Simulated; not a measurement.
# O10Cr2V2, PBE +U: a self-consistent calculation at fixed positions

Program: an electronic-structure code (development build), plane waves with its own PAW datasets. The cell is a known structure type with other elements put in, at an estimated volume. It was generated, and needn't be a real material.

## Input

Lengths are in Å, energies in eV and positions fractional. Keys for the starting density, mixing and convergence are left out.

```yaml
crystal:
  lattice:
    - [6.55146129, 0.0, 0.0]
    - [0.0, 6.55146129, 0.0]
    - [0.0, 0.0, 4.22823928]
  atoms:
    - { symbol: O, position: [0.25, 0.25, 0.2327] }
    - { symbol: O, position: [0.75, 0.75, 0.7673] }
    - { symbol: O, position: [0.7034, 0.4623, 0.2597] }
    - { symbol: O, position: [0.0377, 0.7034, 0.2597] }
    - { symbol: O, position: [0.7966, 0.0377, 0.2597] }
    - { symbol: O, position: [0.4623, 0.7966, 0.2597] }
    - { symbol: O, position: [0.2966, 0.5377, 0.7403] }
    - { symbol: O, position: [0.9623, 0.2966, 0.7403] }
    - { symbol: O, position: [0.2034, 0.9623, 0.7403] }
    - { symbol: O, position: [0.5377, 0.2034, 0.7403] }
    - { symbol: Cr, position: [0.25, 0.75, 0.5], spin: 3.0 }
    - { symbol: Cr, position: [0.75, 0.25, 0.5], spin: 3.0 }
    - { symbol: V, position: [0.25, 0.25, 0.8395], spin: 2.0 }
    - { symbol: V, position: [0.75, 0.75, 0.1605], spin: 2.0 }
kpoints:
  mp_grid: { grid: [3, 3, 4], shift: [0.5, 0.5, 0.5] }
magnetization:
  spin_polarized: true
scf:
  occupations: { method: methfessel_paxton, width: 0.0818 }
hamiltonian:
  pseudopotentials: { kind: paw }
  xc: pbe
  hubbard:
    projectors: all-electron-ortho-atomic
    sites:
      - { species: Cr, l: d, u_eff: 3.23 }
      - { species: V, l: d, u_eff: 1.97 }
basis:
  ecutwfc: 420
```

## Result

- Free energy: -18245.5080 eV per cell, -1303.2506 eV per atom (its zero depends on the PAW datasets)
- Energy extrapolated to zero smearing: -18245.5080 eV per cell
- Valence electrons: 114
- k-points at the start of the run: 6
- Spin: collinear
- Total spin moment of the cell: about 2.0 μB

Electrons near each atom are the smooth valence density's integral over a sphere (radii in Å: O 0.95, Cr 1.40, V 1.40). The spheres may overlap, only waves up to 11 Å⁻¹ are summed, and the values aren't ionic charges. The spin moments are the program's own, from other spheres that don't overlap.

| Atom | Electrons | Spin moment, μB |
|---|---|---|
| O 1 | 5.61 | -0.07 |
| O 2 | 5.61 | -0.07 |
| O 3 | 5.64 | -0.14 |
| O 4 | 5.64 | -0.14 |
| O 5 | 5.64 | -0.14 |
| O 6 | 5.64 | -0.14 |
| O 7 | 5.64 | -0.14 |
| O 8 | 5.64 | -0.14 |
| O 9 | 5.64 | -0.14 |
| O 10 | 5.64 | -0.14 |
| Cr 11 | 15.25 | 1.00 |
| Cr 12 | 15.25 | 1.00 |
| V 13 | 13.39 | 0.29 |
| V 14 | 13.39 | 0.29 |

Long-wave Fourier components of the smooth valence density, as its integral over the cell times exp(-iG·r), in electrons:

| h k l | d, Å | Re | Im |
|---|---|---|---|
| 1 1 0 | 4.633 | 1.11 | 0.00 |
| 1 -1 0 | 4.633 | -1.11 | 0.00 |
| 0 0 1 | 4.228 | -12.6 | 0.00 |
| 0 1 1 | 3.553 | 19.6 | 0.00 |
| 0 1 -1 | 3.553 | -19.6 | 0.00 |
| 1 0 1 | 3.553 | 19.6 | 0.00 |
| 1 0 -1 | 3.553 | -19.6 | 0.00 |
| 0 2 0 | 3.276 | -44.5 | 0.00 |
| 2 0 0 | 3.276 | -44.5 | 0.00 |
| 1 1 1 | 3.123 | -29.1 | 0.00 |
| 1 1 -1 | 3.123 | -29.1 | 0.00 |
| 1 -1 1 | 3.123 | 29.1 | 0.00 |
| 1 -1 -1 | 3.123 | 29.1 | 0.00 |
| 0 2 1 | 2.590 | 7.68 | 0.00 |

This state isn't known to be the ground state.
